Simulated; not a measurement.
# Gd2Ir4, r2SCAN +U: a self-consistent calculation at fixed positions

Program: an electronic-structure code (development build), plane waves with its own PAW datasets. The cell is strained, with displaced atoms. It was generated, and needn't be a real material.

## Input

Lengths are in Å, energies in eV and positions fractional. Keys for the starting density, mixing and convergence are left out.

```yaml
crystal:
  lattice:
    - [0.239465, 3.80665, 3.769874]
    - [3.837645, 0.184315, 3.825024]
    - [3.79931, 3.823465, 0.22265]
  atoms:
    - { symbol: Gd, position: [0.037282, 0.942694, 0.025089], spin: 7.0 }
    - { symbol: Gd, position: [0.290441, 0.241979, 0.268727], spin: 7.0 }
    - { symbol: Ir, position: [0.636907, 0.575223, 0.643078], spin: 1.0 }
    - { symbol: Ir, position: [0.125854, 0.601414, 0.681722], spin: 1.0 }
    - { symbol: Ir, position: [0.592783, 0.640759, 0.115026], spin: 1.0 }
    - { symbol: Ir, position: [0.632685, 0.129314, 0.637265], spin: 1.0 }
kpoints:
  mp_grid: { grid: [4, 4, 4], shift: [0.5, 0.0, 0.0] }
magnetization:
  spin_polarized: true
scf:
  occupations: { method: fermi_dirac }
  lower_state_search: "off"
hamiltonian:
  pseudopotentials: { kind: paw }
  xc: r2scan
  hubbard:
    projectors: all-electron-ortho-atomic
    sites: [{ species: Ir, l: d, u_eff: 1.01 }]
basis:
  ecutwfc: 500
```

## Result

- Free energy: -66487.4240 eV per cell, -11081.2373 eV per atom (its zero depends on the PAW datasets)
- Energy extrapolated to zero smearing: -66487.3667 eV per cell
- Valence electrons: 104
- k-points at the start of the run: 32
- Spin: collinear
- Total spin moment of the cell: about 14.0 μB

Electrons near each atom are the smooth valence density's integral over a sphere (radii in Å: Gd 1.40, Ir 1.40). The spheres may overlap, only waves up to 11 Å⁻¹ are summed, and the values aren't ionic charges. The spin moments are the program's own, from other spheres that don't overlap.

| Atom | Electrons | Spin moment, μB |
|---|---|---|
| Gd 1 | 15.99 | 7.01 |
| Gd 2 | 15.96 | 7.05 |
| Ir 3 | 16.40 | -0.10 |
| Ir 4 | 16.44 | -0.12 |
| Ir 5 | 16.48 | -0.11 |
| Ir 6 | 16.46 | -0.12 |

Long-wave Fourier components of the smooth valence density, as its integral over the cell times exp(-iG·r), in electrons:

| h k l | d, Å | Re | Im |
|---|---|---|---|
| 1 1 1 | 4.524 | -3.48 | -2.91 |
| 0 1 0 | 4.237 | -8.09 | 5.62 |
| 0 0 1 | 4.175 | -0.58 | 7.79 |
| 1 0 0 | 4.151 | -9.15 | 1.31 |
| 1 0 1 | 3.716 | -2.75 | -1.17 |
| 0 1 1 | 3.687 | 1.33 | 3.69 |
| 1 1 0 | 3.676 | 3.42 | 4.21 |
| 1 2 1 | 2.704 | 18.8 | -1.67 |
| 1 1 2 | 2.688 | 16.2 | -14.7 |
| 2 1 1 | 2.670 | 16.1 | -4.59 |
| 0 1 -1 | 2.560 | 14.7 | 14.4 |
| 1 -1 0 | 2.552 | 14.8 | -6.85 |
| 1 0 -1 | 2.513 | 17.7 | -5.29 |
| 1 2 2 | 2.314 | 18.2 | -13.2 |

This state isn't known to be the ground state.
